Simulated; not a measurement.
# Pd2CeGa3, PBE: a self-consistent calculation at fixed positions

Program: an electronic-structure code (development build), plane waves with its own PAW datasets. The cell is strained, with displaced atoms. It was generated, and needn't be a real material.

## Input

Lengths are in Å, energies in eV and positions fractional. Keys for the starting density, mixing and convergence are left out.

```yaml
crystal:
  lattice:
    - [5.435092, -0.098324, 0.135211]
    - [-2.802697, 4.76408, -0.117171]
    - [0.10658, -0.045114, 4.342324]
  atoms:
    - { symbol: Pd, position: [0.335662, 0.666069, 0.996186] }
    - { symbol: Pd, position: [0.65045, 0.316047, 0.000189] }
    - { symbol: Ce, position: [0.998364, 4.1e-05, 0.043695] }
    - { symbol: Ga, position: [0.49907, 0.005263, 0.492585] }
    - { symbol: Ga, position: [0.500415, 0.51282, 0.506125] }
    - { symbol: Ga, position: [0.985914, 0.504668, 0.497516] }
kpoints:
  mp_grid: { grid: [4, 4, 4], shift: [0.5, 0.0, 0.5] }
magnetization:
  spin_polarized: true
scf:
  occupations: { method: gaussian, width: 0.0123 }
hamiltonian:
  pseudopotentials: { kind: paw }
  xc: pbe
basis:
  ecutwfc: 420
```

## Result

- Free energy: -31874.4891 eV per cell, -5312.4148 eV per atom (its zero depends on the PAW datasets)
- Energy extrapolated to zero smearing: -31874.4889 eV per cell
- Valence electrons: 87
- k-points at the start of the run: 32
- Spin: collinear
- Total spin moment of the cell: about 0.9 μB

Electrons near each atom are the smooth valence density's integral over a sphere (radii in Å: Pd 1.40, Ce 1.40, Ga 1.40). The spheres may overlap, only waves up to 11 Å⁻¹ are summed, and the values aren't ionic charges. The spin moments are the program's own, from other spheres that don't overlap.

| Atom | Electrons | Spin moment, μB |
|---|---|---|
| Pd 1 | 17.39 | -0.01 |
| Pd 2 | 17.40 | -0.01 |
| Ce 3 | 9.26 | 0.76 |
| Ga 4 | 12.18 | 0.00 |
| Ga 5 | 12.15 | 0.00 |
| Ga 6 | 12.17 | 0.00 |

Long-wave Fourier components of the smooth valence density, as its integral over the cell times exp(-iG·r), in electrons:

| h k l | d, Å | Re | Im |
|---|---|---|---|
| 1 -1 0 | 4.777 | -17.9 | -0.60 |
| 0 1 0 | 4.712 | -16.7 | 0.09 |
| 1 0 0 | 4.633 | -19.6 | 0.30 |
| 0 0 1 | 4.338 | 3.96 | -1.92 |
| 1 -1 1 | 3.299 | 1.86 | 0.34 |
| 0 1 -1 | 3.223 | 3.44 | 0.82 |
| 1 0 1 | 3.218 | 1.11 | -2.95 |
| 0 1 1 | 3.161 | 2.74 | -3.49 |
| 1 -1 -1 | 3.130 | 2.29 | 1.46 |
| 1 0 -1 | 3.117 | 0.43 | 0.20 |
| 1 -2 0 | 2.761 | 16.8 | -2.20 |
| 2 -1 0 | 2.714 | 16.6 | -1.30 |
| 1 1 0 | 2.678 | 15.9 | 1.16 |
| 2 -2 0 | 2.389 | 16.5 | 3.97 |

This state isn't known to be the ground state. An open f shell has many self-consistent states, and a run often ends in a higher one.
